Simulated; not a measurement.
# Ga6Dy2NdMn2Si2, r2SCAN: a self-consistent calculation at fixed positions

Program: an electronic-structure code (development build), plane waves with its own PAW datasets. The cell is a stack of two films. It was generated, and needn't be a real material.

## Input

Lengths are in Å, energies in eV and positions fractional. Keys for the starting density, mixing and convergence are left out.

```yaml
crystal:
  lattice:
    - [4.262511, 0.006311, -0.000968]
    - [-0.006311, -4.257064, 0.041916]
    - [-0.003444, -0.149077, 14.976161]
  atoms:
    - { symbol: Ga, position: [0.021663, 0.886234, 0.228076] }
    - { symbol: Ga, position: [0.024077, 0.859376, 0.545016] }
    - { symbol: Ga, position: [0.520074, 0.871545, 0.071541] }
    - { symbol: Ga, position: [0.538851, 0.865957, 0.390916] }
    - { symbol: Ga, position: [0.521638, 0.362707, 0.223179] }
    - { symbol: Ga, position: [0.53766, 0.374327, 0.54796] }
    - { symbol: Dy, position: [0.031027, 0.380699, 0.074104] }
    - { symbol: Dy, position: [0.014539, 0.343553, 0.385792] }
    - { symbol: Nd, position: [0.297916, 0.605146, 0.692463] }
    - { symbol: Mn, position: [0.779911, 0.603805, 0.873968] }
    - { symbol: Mn, position: [0.27929, 0.158156, 0.87365] }
    - { symbol: Si, position: [0.786582, 0.117084, 0.777933] }
    - { symbol: Si, position: [0.284899, 0.604966, 0.955177] }
kpoints:
  mp_grid: { grid: [4, 4, 2], shift: [0.0, 0.5, 0.0] }
magnetization:
  spin_polarized: false
scf:
  occupations: { method: fermi_dirac }
  lower_state_search: standard
hamiltonian:
  pseudopotentials: { kind: paw }
  xc: r2scan
basis:
  ecutwfc: 500
```

## Result

- Free energy: -60396.0204 eV per cell, -4645.8477 eV per atom (its zero depends on the PAW datasets)
- Energy extrapolated to zero smearing: -60395.4297 eV per cell
- Valence electrons: 170
- k-points at the start of the run: 16
- Spin: not polarised

Electrons near each atom are the smooth valence density's integral over a sphere (radii in Å: Ga 1.40, Dy 1.40, Nd 1.40, Mn 1.40, Si 1.40). The spheres may overlap, only waves up to 11 Å⁻¹ are summed, and the values aren't ionic charges.

| Atom | Electrons |
|---|---|
| Ga 1 | 11.88 |
| Ga 2 | 11.94 |
| Ga 3 | 12.10 |
| Ga 4 | 11.93 |
| Ga 5 | 11.87 |
| Ga 6 | 11.98 |
| Dy 7 | 18.11 |
| Dy 8 | 17.88 |
| Nd 9 | 11.57 |
| Mn 10 | 14.37 |
| Mn 11 | 14.41 |
| Si 12 | 3.26 |
| Si 13 | 3.96 |

Long-wave Fourier components of the smooth valence density, as its integral over the cell times exp(-iG·r), in electrons:

| h k l | d, Å | Re | Im |
|---|---|---|---|
| 0 0 1 | 14.974 | 4.08 | -14.7 |
| 0 0 2 | 7.487 | 10.7 | 8.15 |
| 0 0 3 | 4.991 | -13.9 | -0.65 |
| 1 0 0 | 4.263 | 7.13 | -8.49 |
| 0 1 0 | 4.256 | -15.6 | -5.49 |
| 0 1 1 | 4.116 | -10.8 | -9.27 |
| 1 0 -1 | 4.100 | -5.71 | 6.18 |
| 1 0 1 | 4.099 | 6.81 | -9.71 |
| 0 1 -1 | 4.073 | 4.95 | 3.29 |
| 0 0 4 | 3.744 | -25.7 | -15.1 |
| 0 1 2 | 3.732 | 6.75 | 1.99 |
| 1 0 -2 | 3.705 | 10.1 | -0.60 |
| 1 0 2 | 3.704 | -3.15 | 6.37 |
| 0 1 -2 | 3.669 | -8.38 | -4.95 |

This state isn't known to be the ground state.
